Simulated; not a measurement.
# Cu4Ag4S4, PBEsol: a self-consistent calculation at fixed positions

Program: an electronic-structure code (development build), plane waves with its own PAW datasets. The cell is a crystal's, with a point defect. It was generated, and needn't be a real material.

## Input

Lengths are in Å, energies in eV and positions fractional. Keys for the starting density, mixing and convergence are left out.

```yaml
crystal:
  lattice:
    - [4.093468, 0.035506, 0.02]
    - [0.057882, 6.65128, -0.015738]
    - [0.039152, -0.018899, 7.872263]
  atoms:
    - { symbol: Cu, position: [0.053525, 0.555836, 0.723268] }
    - { symbol: Cu, position: [0.99923, 0.426165, 0.220381] }
    - { symbol: Cu, position: [0.554443, 0.037131, 0.744103] }
    - { symbol: Cu, position: [0.438388, 0.967326, 0.231437] }
    - { symbol: Ag, position: [0.039231, 0.929333, 0.494159] }
    - { symbol: Ag, position: [0.950718, 0.018177, 0.999815] }
    - { symbol: Ag, position: [0.452104, 0.410188, 0.996312] }
    - { symbol: S, position: [0.509587, 0.591487, 0.430312] }
    - { symbol: S, position: [0.987219, 0.258277, 0.701696] }
    - { symbol: S, position: [0.091876, 0.802896, 0.215803] }
    - { symbol: Ag, position: [0.504124, 0.723821, 0.757021] }
    - { symbol: S, position: [0.467504, 0.280211, 0.285955] }
kpoints:
  mp_grid: { grid: [5, 3, 3], shift: [0.0, 0.0, 0.5] }
magnetization:
  spin_polarized: false
scf:
  occupations: { method: fermi_dirac }
  lower_state_search: "off"
hamiltonian:
  pseudopotentials: { kind: paw }
  xc: pbesol
basis:
  ecutwfc: 420
```

## Result

- Free energy: -59977.2585 eV per cell, -4998.1049 eV per atom (its zero depends on the PAW datasets)
- Energy extrapolated to zero smearing: -59977.1890 eV per cell
- Valence electrons: 176
- k-points at the start of the run: 23
- Spin: not polarised

Electrons near each atom are the smooth valence density's integral over a sphere (radii in Å: Cu 1.40, Ag 1.40, S 1.32). The spheres may overlap, only waves up to 11 Å⁻¹ are summed, and the values aren't ionic charges.

| Atom | Electrons |
|---|---|
| Cu 1 | 18.98 |
| Cu 2 | 18.55 |
| Cu 3 | 18.83 |
| Cu 4 | 19.41 |
| Ag 5 | 18.05 |
| Ag 6 | 18.12 |
| Ag 7 | 18.00 |
| S 8 | 5.10 |
| S 9 | 5.43 |
| S 10 | 6.08 |
| Ag 11 | 18.48 |
| S 12 | 5.53 |

Long-wave Fourier components of the smooth valence density, as the integral over the cell of the density times exp(-iG·r), in electrons:

| h k l | d, Å | Re | Im |
|---|---|---|---|
| 0 0 1 | 7.872 | 13.9 | 10.2 |
| 0 1 0 | 6.651 | 13.6 | 8.50 |
| 0 1 -1 | 5.093 | 9.08 | -14.0 |
| 0 1 1 | 5.068 | -23.4 | -21.1 |
| 1 0 0 | 4.093 | 0.28 | -11.5 |
| 0 0 2 | 3.936 | -39.5 | -12.2 |
| 1 0 1 | 3.646 | -20.8 | -8.05 |
| 1 0 -1 | 3.617 | -2.71 | 14.2 |
| 1 1 0 | 3.513 | -8.14 | 4.90 |
| 1 -1 0 | 3.459 | -17.7 | 11.1 |
| 0 1 -2 | 3.394 | 13.6 | -13.6 |
| 0 1 2 | 3.380 | 9.30 | -7.97 |
| 0 2 0 | 3.325 | 55.8 | 17.5 |
| 1 1 1 | 3.215 | -7.53 | 7.43 |

This state isn't known to be the ground state.
